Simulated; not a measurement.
# Al2Ir2Te4, r2SCAN: a self-consistent calculation at fixed positions

Program: an electronic-structure code (development build), plane waves with its own PAW datasets. The cell is a known structure type with other elements put in, at an estimated volume. It was generated, and needn't be a real material.

## Input

Lengths are in Å, energies in eV and positions fractional. Keys for the starting density, mixing and convergence are left out.

```yaml
crystal:
  lattice:
    - [0.0, 6.102435, 0.0]
    - [6.102435, 0.0, 0.0]
    - [3.051217, 3.051217, -5.733148]
  atoms:
    - { symbol: Al, position: [0.5, 0.5, 0.0] }
    - { symbol: Al, position: [0.25, 0.75, 0.5] }
    - { symbol: Ir, position: [0.0, 0.0, 0.0] }
    - { symbol: Ir, position: [0.75, 0.25, 0.5] }
    - { symbol: Te, position: [0.375, 0.385, 0.75] }
    - { symbol: Te, position: [0.615, 0.125, 0.25] }
    - { symbol: Te, position: [0.875, 0.865, 0.75] }
    - { symbol: Te, position: [0.135, 0.625, 0.25] }
kpoints:
  mp_grid: { grid: [4, 4, 3], shift: [0.5, 0.5, 0.0] }
magnetization:
  spin_polarized: false
scf:
  occupations: { method: fermi_dirac }
  lower_state_search: "off"
hamiltonian:
  pseudopotentials: { kind: paw }
  xc: r2scan
basis:
  ecutwfc: 500
```

## Result

- Free energy: -52956.8715 eV per cell, -6619.6089 eV per atom (its zero depends on the PAW datasets)
- Energy extrapolated to zero smearing: -52956.7931 eV per cell
- Valence electrons: 104
- k-points at the start of the run: 16
- Spin: not polarised

Electrons near each atom are the smooth valence density's integral over a sphere (radii in Å: Al 1.40, Ir 1.40, Te 1.40). The spheres may overlap, only waves up to 11 Å⁻¹ are summed, and the values aren't ionic charges.

| Atom | Electrons |
|---|---|
| Al 1 | 2.26 |
| Al 2 | 2.26 |
| Ir 3 | 15.95 |
| Ir 4 | 15.95 |
| Te 5 | 14.29 |
| Te 6 | 14.29 |
| Te 7 | 14.29 |
| Te 8 | 14.29 |

Long-wave Fourier components of the smooth valence density, as its integral over the cell times exp(-iG·r), in electrons:

| h k l | d, Å | Re | Im |
|---|---|---|---|
| 0 1 0 | 5.387 | 11.4 | -11.4 |
| 0 1 1 | 5.387 | 11.4 | 11.4 |
| 1 0 0 | 5.387 | 11.4 | 11.4 |
| 1 0 1 | 5.387 | 11.4 | -11.4 |
| 1 1 2 | 3.448 | 24.1 | -41.7 |
| 1 -1 1 | 3.448 | 24.1 | 41.7 |
| 1 -1 -1 | 3.448 | 24.1 | -41.7 |
| 1 1 0 | 3.448 | 24.1 | 41.7 |
| 0 1 2 | 3.239 | 11.0 | -11.0 |
| 1 0 2 | 3.239 | 11.0 | 11.0 |
| 0 1 -1 | 3.239 | 11.0 | 11.0 |
| 1 0 -1 | 3.239 | 11.0 | -11.0 |
| 0 2 1 | 3.051 | -16.6 | 0.00 |
| 2 0 1 | 3.051 | -16.6 | 0.00 |

This state isn't known to be the ground state.
